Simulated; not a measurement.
# Pd4Sb4S4, PBE: a self-consistent calculation at fixed positions

Program: an electronic-structure code (development build), plane waves with its own PAW datasets. The cell is a known structure type with other elements put in, at an estimated volume. It was generated, and needn't be a real material.

## Input

Lengths are in Å, energies in eV and positions fractional. Keys for the starting density, mixing and convergence are left out.

```yaml
crystal:
  lattice:
    - [6.201202, 0.0, 0.0]
    - [0.0, 6.201202, 0.0]
    - [0.0, 0.0, 6.201202]
  atoms:
    - { symbol: Pd, position: [0.9997, 0.9997, 0.9997] }
    - { symbol: Pd, position: [0.5003, 0.0003, 0.4997] }
    - { symbol: Pd, position: [0.4997, 0.5003, 0.0003] }
    - { symbol: Pd, position: [0.0003, 0.4997, 0.5003] }
    - { symbol: Sb, position: [0.6129, 0.6129, 0.6129] }
    - { symbol: Sb, position: [0.8871, 0.3871, 0.1129] }
    - { symbol: Sb, position: [0.1129, 0.8871, 0.3871] }
    - { symbol: Sb, position: [0.3871, 0.1129, 0.8871] }
    - { symbol: S, position: [0.3919, 0.3919, 0.3919] }
    - { symbol: S, position: [0.1081, 0.6081, 0.8919] }
    - { symbol: S, position: [0.8919, 0.1081, 0.6081] }
    - { symbol: S, position: [0.6081, 0.8919, 0.1081] }
kpoints:
  mp_grid: { grid: [3, 3, 3], shift: [0.5, 0.5, 0.5] }
magnetization:
  spin_polarized: false
scf:
  occupations: { method: fermi_dirac, width: 0.0292 }
  lower_state_search: "off"
hamiltonian:
  pseudopotentials: { kind: paw }
  xc: pbe
basis:
  ecutwfc: 420
```

## Result

- Free energy: -57441.6854 eV per cell, -4786.8071 eV per atom (its zero depends on the PAW datasets)
- Energy extrapolated to zero smearing: -57441.6713 eV per cell
- Valence electrons: 156
- k-points at the start of the run: 4
- Spin: not polarised

Electrons near each atom are the smooth valence density's integral over a sphere (radii in Å: Pd 1.40, Sb 1.40, S 1.32). The spheres may overlap, only waves up to 11 Å⁻¹ are summed, and the values aren't ionic charges.

| Atom | Electrons |
|---|---|
| Pd 1 | 17.42 |
| Pd 2 | 17.42 |
| Pd 3 | 17.42 |
| Pd 4 | 17.42 |
| Sb 5 | 13.22 |
| Sb 6 | 13.22 |
| Sb 7 | 13.22 |
| Sb 8 | 13.22 |
| S 9 | 5.38 |
| S 10 | 5.38 |
| S 11 | 5.38 |
| S 12 | 5.38 |

Long-wave Fourier components of the smooth valence density, as its integral over the cell times exp(-iG·r), in electrons:

| h k l | d, Å | Re | Im |
|---|---|---|---|
| 0 1 1 | 4.385 | 0.00 | -14.3 |
| 0 1 -1 | 4.385 | 0.00 | -14.3 |
| 1 0 1 | 4.385 | 0.00 | -14.3 |
| 1 0 -1 | 4.385 | 0.00 | 14.3 |
| 1 1 0 | 4.385 | 0.00 | -14.3 |
| 1 -1 0 | 4.385 | 0.00 | -14.3 |
| 1 1 1 | 3.580 | 28.7 | -7.85 |
| 1 1 -1 | 3.580 | 28.7 | 7.85 |
| 1 -1 1 | 3.580 | 28.7 | 7.85 |
| 1 -1 -1 | 3.580 | 28.7 | -7.85 |
| 0 0 2 | 3.101 | 55.6 | 0.00 |
| 0 2 0 | 3.101 | 55.6 | 0.00 |
| 2 0 0 | 3.101 | 55.6 | 0.00 |
| 0 1 2 | 2.773 | 0.00 | 17.8 |

This state isn't known to be the ground state.
